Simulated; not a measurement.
# Ir2Mo6, a composed functional: a self-consistent calculation at fixed positions

Program: an electronic-structure code (development build), plane waves with its own PAW datasets. The cell is a known structure type with other elements put in, at an estimated volume. It was generated, and needn't be a real material.

## Input

Lengths are in Å, energies in eV and positions fractional. Keys for the starting density, mixing and convergence are left out.

```yaml
crystal:
  lattice:
    - [4.90723267, 0.0, 0.0]
    - [0.0, 4.90723267, 0.0]
    - [0.0, 0.0, 4.90723267]
  atoms:
    - { symbol: Ir, position: [0.0, 0.0, 0.0] }
    - { symbol: Ir, position: [0.5, 0.5, 0.5] }
    - { symbol: Mo, position: [0.25, 0.0, 0.5] }
    - { symbol: Mo, position: [0.5, 0.75, 0.0] }
    - { symbol: Mo, position: [0.75, 0.0, 0.5] }
    - { symbol: Mo, position: [0.5, 0.25, 0.0] }
    - { symbol: Mo, position: [0.0, 0.5, 0.75] }
    - { symbol: Mo, position: [0.0, 0.5, 0.25] }
kpoints:
  mp_grid: { grid: [4, 4, 4], shift: [0.5, 0.5, 0.5] }
magnetization:
  spin_polarized: false
scf:
  occupations: { method: fermi_dirac }
  lower_state_search: "off"
hamiltonian:
  pseudopotentials: { kind: paw }
  xc:
    exchange: { pbe: { weight: 1.0, kappa: 0.574, mu: 0.1085 } }
    correlation: lyp
basis:
  ecutwfc: 420
```

## Result

- Free energy: -52736.3929 eV per cell, -6592.0491 eV per atom (its zero depends on the PAW datasets)
- Energy extrapolated to zero smearing: -52736.2673 eV per cell
- Valence electrons: 118
- k-points at the start of the run: 4
- Spin: not polarised

Electrons near each atom are the smooth valence density's integral over a sphere (radii in Å: Ir 1.40, Mo 1.40). The spheres may overlap, only waves up to 11 Å⁻¹ are summed, and the values aren't ionic charges.

| Atom | Electrons |
|---|---|
| Ir 1 | 16.33 |
| Ir 2 | 16.33 |
| Mo 3 | 13.04 |
| Mo 4 | 13.04 |
| Mo 5 | 13.04 |
| Mo 6 | 13.04 |
| Mo 7 | 13.04 |
| Mo 8 | 13.04 |

Long-wave Fourier components of the smooth valence density, as its integral over the cell times exp(-iG·r), in electrons:

| h k l | d, Å | Re | Im |
|---|---|---|---|
| 0 1 1 | 3.470 | 4.83 | 0.00 |
| 0 1 -1 | 3.470 | 4.83 | 0.00 |
| 1 0 1 | 3.470 | 4.83 | 0.00 |
| 1 0 -1 | 3.470 | 4.83 | 0.00 |
| 1 1 0 | 3.470 | 4.83 | 0.00 |
| 1 -1 0 | 3.470 | 4.83 | 0.00 |
| 0 0 2 | 2.454 | 27.9 | 0.00 |
| 0 2 0 | 2.454 | 27.9 | 0.00 |
| 2 0 0 | 2.454 | 27.9 | 0.00 |
| 0 1 2 | 2.195 | 20.3 | 0.00 |
| 0 1 -2 | 2.195 | 20.3 | 0.00 |
| 0 2 1 | 2.195 | -20.3 | 0.00 |
| 0 2 -1 | 2.195 | -20.3 | 0.00 |
| 1 0 2 | 2.195 | -20.3 | 0.00 |

This state isn't known to be the ground state.
